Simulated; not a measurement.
# HgO2Rb2, r2SCAN: a self-consistent calculation at fixed positions

Program: an electronic-structure code (development build), plane waves with its own PAW datasets. The cell is strained, with displaced atoms. It was generated, and needn't be a real material.

## Input

Lengths are in Å, energies in eV and positions fractional. Keys for the starting density, mixing and convergence are left out.

```yaml
crystal:
  lattice:
    - [-0.097835, 4.087491, 0.008557]
    - [3.996749, -0.097835, 0.055058]
    - [1.854751, 1.98011, -7.075631]
  atoms:
    - { symbol: Hg, position: [0.982149, 0.98178, 0.990786] }
    - { symbol: O, position: [0.17401, 0.114097, 0.71375] }
    - { symbol: O, position: [0.902527, 0.834611, 0.311577] }
    - { symbol: Rb, position: [0.359121, 0.364998, 0.331013] }
    - { symbol: Rb, position: [0.623814, 0.609313, 0.666349] }
kpoints:
  mp_grid: { grid: [5, 5, 3], shift: [0.0, 0.5, 0.0] }
magnetization:
  spin_polarized: false
scf:
  occupations: { method: fermi_dirac, width: 0.0157 }
  lower_state_search: "off"
hamiltonian:
  pseudopotentials: { kind: paw }
  xc: r2scan
basis:
  ecutwfc: 500
```

## Result

- Free energy: -21520.4980 eV per cell, -4304.0996 eV per atom (its zero depends on the PAW datasets)
- Energy extrapolated to zero smearing: -21520.4980 eV per cell
- Valence electrons: 50
- k-points at the start of the run: 38
- Spin: not polarised

Electrons near each atom are the smooth valence density's integral over a sphere (radii in Å: Hg 1.40, O 0.95, Rb 1.40). The spheres may overlap, only waves up to 11 Å⁻¹ are summed, and the values aren't ionic charges.

| Atom | Electrons |
|---|---|
| Hg 1 | 18.65 |
| O 2 | 5.60 |
| O 3 | 5.50 |
| Rb 4 | 7.52 |
| Rb 5 | 7.54 |

Long-wave Fourier components of the smooth valence density, as the integral over the cell of the density times exp(-iG·r), in electrons:

| h k l | d, Å | Re | Im |
|---|---|---|---|
| 0 0 1 | 7.105 | 6.96 | 1.21 |
| 1 0 0 | 3.930 | 14.1 | -0.33 |
| 1 0 1 | 3.920 | 16.4 | 0.58 |
| 0 1 0 | 3.871 | 13.5 | 2.15 |
| 0 1 1 | 3.816 | 17.4 | 2.72 |
| 0 0 2 | 3.553 | 0.44 | 2.85 |
| 1 0 -1 | 3.101 | 12.9 | 2.45 |
| 0 1 -1 | 3.095 | 12.8 | -0.69 |
| 1 0 2 | 3.085 | 12.6 | 6.94 |
| 0 1 2 | 3.013 | 11.5 | 3.60 |
| 1 -1 0 | 2.926 | 28.4 | -3.70 |
| 1 1 1 | 2.788 | 26.1 | 2.91 |
| 1 -1 1 | 2.722 | 5.77 | 1.97 |
| 1 -1 -1 | 2.691 | 5.14 | 0.17 |

This state isn't known to be the ground state.
